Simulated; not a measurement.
# Ag2K2F8, PBEsol: a self-consistent calculation at fixed positions

Program: an electronic-structure code (development build), plane waves with its own PAW datasets. The cell is strained, with displaced atoms. It was generated, and needn't be a real material.

## Input

Lengths are in Å, energies in eV and positions fractional. Keys for the starting density, mixing and convergence are left out.

```yaml
crystal:
  lattice:
    - [-0.035809, 5.764131, -0.060097]
    - [5.859468, -0.035809, 0.032508]
    - [2.881112, 2.920948, -5.686245]
  atoms:
    - { symbol: Ag, position: [0.507411, 0.014584, 0.985632] }
    - { symbol: Ag, position: [0.012909, 0.492366, 0.000119] }
    - { symbol: K, position: [0.252817, 0.244159, 0.502917] }
    - { symbol: K, position: [0.736505, 0.735382, 0.513462] }
    - { symbol: F, position: [0.777168, 0.274698, 0.76346] }
    - { symbol: F, position: [0.285465, 0.463435, 0.761961] }
    - { symbol: F, position: [0.459059, 0.946946, 0.775712] }
    - { symbol: F, position: [0.955232, 0.768, 0.766404] }
    - { symbol: F, position: [0.719306, 0.555739, 0.21576] }
    - { symbol: F, position: [0.22172, 0.708091, 0.24567] }
    - { symbol: F, position: [0.051155, 0.218184, 0.240288] }
    - { symbol: F, position: [0.550648, 0.024599, 0.247313] }
kpoints:
  mp_grid: { grid: [4, 4, 3], shift: [0.0, 0.5, 0.0] }
magnetization:
  spin_polarized: false
scf:
  occupations: { method: fermi_dirac }
  lower_state_search: "off"
hamiltonian:
  pseudopotentials: { kind: paw }
  xc: pbesol
basis:
  ecutwfc: 420
```

## Result

- Free energy: -24477.8706 eV per cell, -2039.8226 eV per atom (its zero depends on the PAW datasets)
- Energy extrapolated to zero smearing: -24477.8706 eV per cell
- Valence electrons: 112
- k-points at the start of the run: 24
- Spin: not polarised

Electrons near each atom are the smooth valence density's integral over a sphere (radii in Å: Ag 1.40, K 1.40, F 0.96). The spheres may overlap, only waves up to 11 Å⁻¹ are summed, and the values aren't ionic charges.

| Atom | Electrons |
|---|---|
| Ag 1 | 18.99 |
| Ag 2 | 18.85 |
| K 3 | 7.87 |
| K 4 | 7.88 |
| F 5 | 6.76 |
| F 6 | 6.73 |
| F 7 | 6.74 |
| F 8 | 6.66 |
| F 9 | 6.68 |
| F 10 | 6.64 |
| F 11 | 6.67 |
| F 12 | 6.65 |

Long-wave Fourier components of the smooth valence density, as its integral over the cell times exp(-iG·r), in electrons:

| h k l | d, Å | Re | Im |
|---|---|---|---|
| 0 0 1 | 5.671 | 23.0 | 2.11 |
| 0 1 0 | 5.229 | -0.98 | -0.37 |
| 0 1 1 | 5.183 | -0.29 | -0.77 |
| 1 0 1 | 5.181 | -0.54 | -1.12 |
| 1 0 0 | 5.096 | -1.22 | -0.41 |
| 1 -1 0 | 4.134 | -30.0 | 2.85 |
| 1 1 1 | 4.084 | -30.9 | 1.89 |
| 1 -1 1 | 3.376 | -36.8 | -0.94 |
| 1 1 2 | 3.325 | -39.4 | -1.15 |
| 1 -1 -1 | 3.306 | -38.8 | 2.27 |
| 1 1 0 | 3.303 | -39.0 | 1.28 |
| 0 1 -1 | 3.192 | -0.51 | -1.88 |
| 1 0 2 | 3.191 | 2.28 | -3.23 |
| 0 1 2 | 3.161 | 0.38 | 2.03 |

This state isn't known to be the ground state.
